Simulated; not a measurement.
# B2Fe2La, r2SCANh: a self-consistent calculation at fixed positions

Program: an electronic-structure code (development build), plane waves with its own PAW datasets. The cell is a known structure type with other elements put in, then strained and with its atoms displaced. It was generated, and needn't be a real material.

## Input

Lengths are in Å, energies in eV and positions fractional. Keys for the starting density, mixing and convergence are left out.

```yaml
crystal:
  lattice:
    - [0.004268, 3.836524, -0.038659]
    - [3.639881, 0.004268, -0.016405]
    - [1.843994, 1.972049, -4.944999]
  atoms:
    - { symbol: B, position: [0.34631, 0.387403, 0.254168] }
    - { symbol: B, position: [0.659857, 0.624211, 0.739076] }
    - { symbol: Fe, position: [0.750082, 0.255582, 0.499782] }
    - { symbol: Fe, position: [0.259441, 0.729227, 0.495899] }
    - { symbol: La, position: [0.996095, 0.014444, 0.978085] }
kpoints:
  mp_grid: { grid: [3, 3, 2], shift: [0, 0, 0] }
magnetization:
  spin_polarized: false
scf:
  occupations: { method: fermi_dirac }
hamiltonian:
  pseudopotentials: { kind: paw }
  xc: r2scanh
basis:
  ecutwfc: 500
```

## Result

The hybrid ran on the mesh above. Its free energy and density were then corrected to a 5×5×4 mesh, by adding the change that an r2SCAN run showed between the two meshes.

- Free energy: -15545.2979 eV per cell, -3109.0596 eV per atom (its zero depends on the PAW datasets)
- Valence electrons: 49
- k-points at the start of the run: 10
- Spin: not polarised

Electrons near each atom are the smooth valence density's integral over a sphere (radii in Å: B 1.15, Fe 1.40, La 1.40). The spheres may overlap, only waves up to 11 Å⁻¹ are summed, and the values aren't ionic charges.

| Atom | Electrons |
|---|---|
| B 1 | 2.69 |
| B 2 | 2.73 |
| Fe 3 | 16.03 |
| Fe 4 | 16.04 |
| La 5 | 8.30 |

Long-wave Fourier components of the smooth valence density, as its integral over the cell times exp(-iG·r), in electrons:

| h k l | d, Å | Re | Im |
|---|---|---|---|
| 0 0 1 | 4.917 | -21.1 | 0.64 |
| 1 0 1 | 3.599 | 2.75 | 0.86 |
| 1 0 0 | 3.549 | 2.52 | 0.20 |
| 0 1 1 | 3.423 | 5.14 | 0.42 |
| 0 1 0 | 3.404 | 0.40 | -0.46 |
| 1 1 1 | 2.643 | -15.8 | -0.53 |
| 1 -1 0 | 2.638 | -15.7 | 2.03 |
| 1 0 2 | 2.518 | 3.80 | 0.83 |
| 1 0 -1 | 2.467 | 5.06 | -0.39 |
| 0 0 2 | 2.458 | 20.6 | 1.16 |
| 0 1 2 | 2.446 | 1.85 | 0.30 |
| 0 1 -1 | 2.425 | 5.14 | -0.59 |
| 1 1 2 | 2.348 | 21.7 | 1.35 |
| 1 -1 1 | 2.332 | 21.6 | -0.66 |

This state isn't known to be the ground state.
